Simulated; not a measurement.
# Cl8Ag2Au2, r2SCAN: a self-consistent calculation at fixed positions

Program: an electronic-structure code (development build), plane waves with its own PAW datasets. The cell is a slab in vacuum. It was generated, and needn't be a real material.

## Input

Lengths are in Å, energies in eV and positions fractional. Keys for the starting density, mixing and convergence are left out.

```yaml
crystal:
  lattice:
    - [6.684013, 0.0, 0.0]
    - [-0.844998, 11.471316, 0.0]
    - [0.0, 0.0, 20.34686237]
  atoms:
    - { symbol: Cl, position: [0.058896, 0.174009, 0.48095814] }
    - { symbol: Cl, position: [0.211134, 0.416162, 0.58224517] }
    - { symbol: Cl, position: [0.738375, 0.905385, 0.55349522] }
    - { symbol: Cl, position: [0.583119, 0.667484, 0.45651507] }
    - { symbol: Cl, position: [0.27385, 0.933145, 0.4717354] }
    - { symbol: Cl, position: [0.087205, 0.616752, 0.4858614] }
    - { symbol: Cl, position: [0.535802, 0.147948, 0.57370066] }
    - { symbol: Cl, position: [0.680522, 0.461524, 0.55748731] }
    - { symbol: Ag, position: [0.103635, 0.81495, 0.56305965] }
    - { symbol: Ag, position: [0.69743, 0.276941, 0.47432582] }
    - { symbol: Au, position: [0.992064, 0.999485, 0.41775483] }
    - { symbol: Au, position: [0.387164, 0.542792, 0.52160539] }
kpoints:
  mp_grid: { grid: [3, 2, 1], shift: [0.5, 0.0, 0.0] }
magnetization:
  spin_polarized: false
scf:
  occupations: { method: cold, width: 0.1041 }
  lower_state_search: "off"
hamiltonian:
  pseudopotentials: { kind: paw }
  xc: r2scan
efield:
  axis: 3
  dipole_correction: true
basis:
  ecutwfc: 500
```

## Result

- Free energy: -50202.6148 eV per cell, -4183.5512 eV per atom (its zero depends on the PAW datasets)
- Energy extrapolated to zero smearing: -50202.6135 eV per cell
- Valence electrons: 132
- k-points at the start of the run: 4
- Spin: not polarised

Electrons near each atom are the smooth valence density's integral over a sphere (radii in Å: Cl 1.28, Ag 1.40, Au 1.40). The spheres may overlap, only waves up to 11 Å⁻¹ are summed, and the values aren't ionic charges.

| Atom | Electrons |
|---|---|
| Cl 1 | 6.11 |
| Cl 2 | 6.27 |
| Cl 3 | 6.01 |
| Cl 4 | 6.20 |
| Cl 5 | 6.17 |
| Cl 6 | 6.17 |
| Cl 7 | 5.99 |
| Cl 8 | 6.16 |
| Ag 9 | 17.77 |
| Ag 10 | 17.75 |
| Au 11 | 17.65 |
| Au 12 | 18.03 |

Long-wave Fourier components of the smooth valence density, as its integral over the cell times exp(-iG·r), in electrons:

| h k l | d, Å | Re | Im |
|---|---|---|---|
| 0 0 1 | 20.347 | -123 | 4.33 |
| 0 1 0 | 11.471 | 2.99 | 4.10 |
| 0 0 2 | 10.173 | 99.0 | -7.60 |
| 0 1 1 | 9.993 | -5.41 | -13.1 |
| 0 1 -1 | 9.993 | 3.86 | 5.86 |
| 0 1 2 | 7.611 | 4.07 | 18.3 |
| 0 1 -2 | 7.611 | -14.3 | -13.8 |
| 0 0 3 | 6.782 | -66.4 | 9.12 |
| 1 0 0 | 6.666 | 9.24 | -5.60 |
| 1 0 1 | 6.335 | -1.14 | -1.42 |
| 1 0 -1 | 6.335 | -12.8 | 11.4 |
| 1 -1 0 | 5.957 | 8.65 | -7.88 |
| 0 1 3 | 5.838 | -0.69 | -17.8 |
| 0 1 -3 | 5.838 | 25.9 | 18.2 |

This state isn't known to be the ground state.
